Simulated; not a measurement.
# SnCl4, PBE: a self-consistent calculation at fixed positions

Program: an electronic-structure code (development build), plane waves with its own PAW datasets. The cell is a known structure type with other elements put in, then strained and with its atoms displaced. It was generated, and needn't be a real material.

## Input

Lengths are in Å, energies in eV and positions fractional. Keys for the starting density, mixing and convergence are left out.

```yaml
crystal:
  lattice:
    - [5.344375, -0.024037, -0.039569]
    - [-0.024037, 5.155582, 0.036571]
    - [-0.039569, 0.036571, 5.326417]
  atoms:
    - { symbol: Sn, position: [0.002647, 0.00864, 0.99064] }
    - { symbol: Cl, position: [0.238751, 0.258941, 0.255575] }
    - { symbol: Cl, position: [0.774051, 0.746825, 0.257528] }
    - { symbol: Cl, position: [0.244112, 0.77073, 0.786465] }
    - { symbol: Cl, position: [0.760227, 0.244557, 0.739119] }
kpoints:
  mp_grid: { grid: [4, 4, 4], shift: [0.0, 0.0, 0.0] }
magnetization:
  spin_polarized: false
scf:
  occupations: { method: fermi_dirac }
  lower_state_search: "off"
hamiltonian:
  pseudopotentials: { kind: paw }
  xc: pbe
basis:
  ecutwfc: 420
```

## Result

- Free energy: -10346.1310 eV per cell, -2069.2262 eV per atom (its zero depends on the PAW datasets)
- Energy extrapolated to zero smearing: -10346.1310 eV per cell
- Valence electrons: 42
- k-points at the start of the run: 36
- Spin: not polarised

Electrons near each atom are the smooth valence density's integral over a sphere (radii in Å: Sn 1.40, Cl 1.28). The spheres may overlap, only waves up to 11 Å⁻¹ are summed, and the values aren't ionic charges.

| Atom | Electrons |
|---|---|
| Sn 1 | 12.73 |
| Cl 2 | 6.24 |
| Cl 3 | 6.23 |
| Cl 4 | 6.36 |
| Cl 5 | 6.28 |

Long-wave Fourier components of the smooth valence density, as its integral over the cell times exp(-iG·r), in electrons:

| h k l | d, Å | Re | Im |
|---|---|---|---|
| 1 0 0 | 5.344 | 13.1 | -0.24 |
| 0 0 1 | 5.326 | 11.6 | 0.41 |
| 0 1 0 | 5.155 | 11.6 | -0.63 |
| 1 0 -1 | 3.800 | 9.47 | -1.58 |
| 1 0 1 | 3.745 | 9.07 | -1.50 |
| 0 1 1 | 3.730 | 9.54 | 2.38 |
| 1 -1 0 | 3.727 | 9.25 | -0.17 |
| 1 1 0 | 3.693 | 9.19 | -0.69 |
| 0 1 -1 | 3.679 | 9.06 | -0.87 |
| 1 -1 -1 | 3.083 | 7.29 | 14.0 |
| 1 1 -1 | 3.035 | 8.12 | -15.3 |
| 1 1 1 | 3.035 | 9.88 | 14.0 |
| 1 -1 1 | 3.025 | 7.37 | -13.4 |
| 2 0 0 | 2.672 | -4.02 | 0.34 |

This state isn't known to be the ground state.
